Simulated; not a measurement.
# Nb2Rb2Br6, r2SCAN: a self-consistent calculation at fixed positions

Program: an electronic-structure code (development build), plane waves with its own PAW datasets. The cell is disordered. It was generated, and needn't be a real material.

## Input

Lengths are in Å, energies in eV and positions fractional. Keys for the starting density, mixing and convergence are left out.

```yaml
crystal:
  lattice:
    - [7.785607, -0.106408, 0.767255]
    - [1.112892, 5.978075, 0.348084]
    - [-0.135043, 0.426188, 7.271078]
  atoms:
    - { symbol: Nb, position: [0.333671, 0.392452, 0.759315] }
    - { symbol: Nb, position: [0.561836, 0.878896, 0.65894] }
    - { symbol: Rb, position: [0.03296, 0.948595, 0.620424] }
    - { symbol: Rb, position: [0.870143, 0.444101, 0.958523] }
    - { symbol: Br, position: [0.515476, 0.300651, 0.373968] }
    - { symbol: Br, position: [0.293857, 0.027847, 0.237701] }
    - { symbol: Br, position: [0.181006, 0.482853, 0.259548] }
    - { symbol: Br, position: [0.598256, 0.058175, 0.031822] }
    - { symbol: Br, position: [0.002817, 0.894221, 0.11276] }
    - { symbol: Br, position: [0.444427, 0.668505, 0.047155] }
kpoints:
  mp_grid: { grid: [3, 3, 3], shift: [0.5, 0.5, 0.0] }
magnetization:
  spin_polarized: false
scf:
  occupations: { method: fermi_dirac }
  lower_state_search: "off"
hamiltonian:
  pseudopotentials: { kind: paw }
  xc: r2scan
basis:
  ecutwfc: 500
```

## Result

- Free energy: -32434.4173 eV per cell, -3243.4417 eV per atom (its zero depends on the PAW datasets)
- Energy extrapolated to zero smearing: -32434.2470 eV per cell
- Valence electrons: 86
- k-points at the start of the run: 14
- Spin: not polarised

Electrons near each atom are the smooth valence density's integral over a sphere (radii in Å: Nb 1.40, Rb 1.40, Br 1.40). The spheres may overlap, only waves up to 11 Å⁻¹ are summed, and the values aren't ionic charges.

| Atom | Electrons |
|---|---|
| Nb 1 | 10.83 |
| Nb 2 | 10.82 |
| Rb 3 | 7.45 |
| Rb 4 | 7.47 |
| Br 5 | 6.05 |
| Br 6 | 6.12 |
| Br 7 | 6.08 |
| Br 8 | 6.07 |
| Br 9 | 6.08 |
| Br 10 | 6.08 |

Long-wave Fourier components of the smooth valence density, as its integral over the cell times exp(-iG·r), in electrons:

| h k l | d, Å | Re | Im |
|---|---|---|---|
| 1 0 0 | 7.690 | -13.4 | -11.1 |
| 0 0 1 | 7.226 | 8.60 | 4.62 |
| 0 1 0 | 5.968 | 4.67 | -0.10 |
| 1 0 1 | 5.433 | -1.24 | -1.79 |
| 1 1 0 | 5.149 | -4.30 | 9.61 |
| 1 0 -1 | 5.114 | 7.13 | 9.69 |
| 0 1 1 | 4.844 | -9.50 | 0.03 |
| 1 1 1 | 4.469 | -0.45 | -8.95 |
| 0 1 -1 | 4.393 | -4.75 | 1.06 |
| 1 -1 0 | 4.375 | 3.48 | 3.78 |
| 1 1 -1 | 3.964 | 1.13 | 1.03 |
| 2 0 0 | 3.845 | 13.1 | 1.55 |
| 1 -1 -1 | 3.807 | 3.19 | -5.44 |
| 1 -1 1 | 3.680 | -16.6 | 7.05 |

This state isn't known to be the ground state.
